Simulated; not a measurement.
# CsPbCl3, PBE: a self-consistent calculation at fixed positions

Program: an electronic-structure code (development build), plane waves with its own PAW datasets. The cell is strained, with displaced atoms. It was generated, and needn't be a real material.

## Input

Lengths are in Å, energies in eV and positions fractional. Keys for the starting density, mixing and convergence are left out.

```yaml
crystal:
  lattice:
    - [5.544158, -0.033145, -0.012389]
    - [-0.033145, 5.560919, 0.012762]
    - [-0.012389, 0.012762, 5.517314]
  atoms:
    - { symbol: Cs, position: [0.020669, 0.014512, 0.96401] }
    - { symbol: Pb, position: [0.445466, 0.51717, 0.566345] }
    - { symbol: Cl, position: [0.488628, 0.492004, 0.993534] }
    - { symbol: Cl, position: [0.040928, 0.507662, 0.507815] }
    - { symbol: Cl, position: [0.512776, 0.945671, 0.485357] }
kpoints:
  mp_grid: { grid: [3, 3, 3], shift: [0.0, 0.0, 0.0] }
magnetization:
  spin_polarized: false
scf:
  occupations: { method: tetrahedron }
  lower_state_search: "off"
hamiltonian:
  pseudopotentials: { kind: paw }
  xc: pbe
basis:
  ecutwfc: 420
```

## Result

- Free energy: -20821.4864 eV per cell, -4164.2973 eV per atom (its zero depends on the PAW datasets)
- Valence electrons: 44
- k-points at the start of the run: 14
- Spin: not polarised

Electrons near each atom are the smooth valence density's integral over a sphere (radii in Å: Cs 1.40, Pb 1.40, Cl 1.28). The spheres may overlap, only waves up to 11 Å⁻¹ are summed, and the values aren't ionic charges.

| Atom | Electrons |
|---|---|
| Cs 1 | 6.67 |
| Pb 2 | 12.29 |
| Cl 3 | 6.30 |
| Cl 4 | 6.36 |
| Cl 5 | 6.27 |

Long-wave Fourier components of the smooth valence density, as its integral over the cell times exp(-iG·r), in electrons:

| h k l | d, Å | Re | Im |
|---|---|---|---|
| 0 1 0 | 5.561 | -11.1 | 2.54 |
| 1 0 0 | 5.544 | -10.5 | -5.94 |
| 0 0 1 | 5.517 | -10.1 | 5.87 |
| 1 -1 0 | 3.950 | 8.81 | 6.87 |
| 0 1 1 | 3.925 | 8.32 | -6.91 |
| 1 0 -1 | 3.919 | 6.40 | 4.79 |
| 0 1 -1 | 3.908 | 8.56 | 0.23 |
| 1 1 0 | 3.903 | 9.08 | 1.95 |
| 1 0 1 | 3.902 | 9.30 | 0.67 |
| 1 -1 -1 | 3.221 | 9.15 | -9.53 |
| 1 -1 1 | 3.202 | 6.61 | -1.57 |
| 1 1 1 | 3.186 | 6.51 | 2.05 |
| 1 1 -1 | 3.186 | 8.01 | -6.25 |
| 0 2 0 | 2.780 | 18.0 | 0.19 |

This state isn't known to be the ground state.
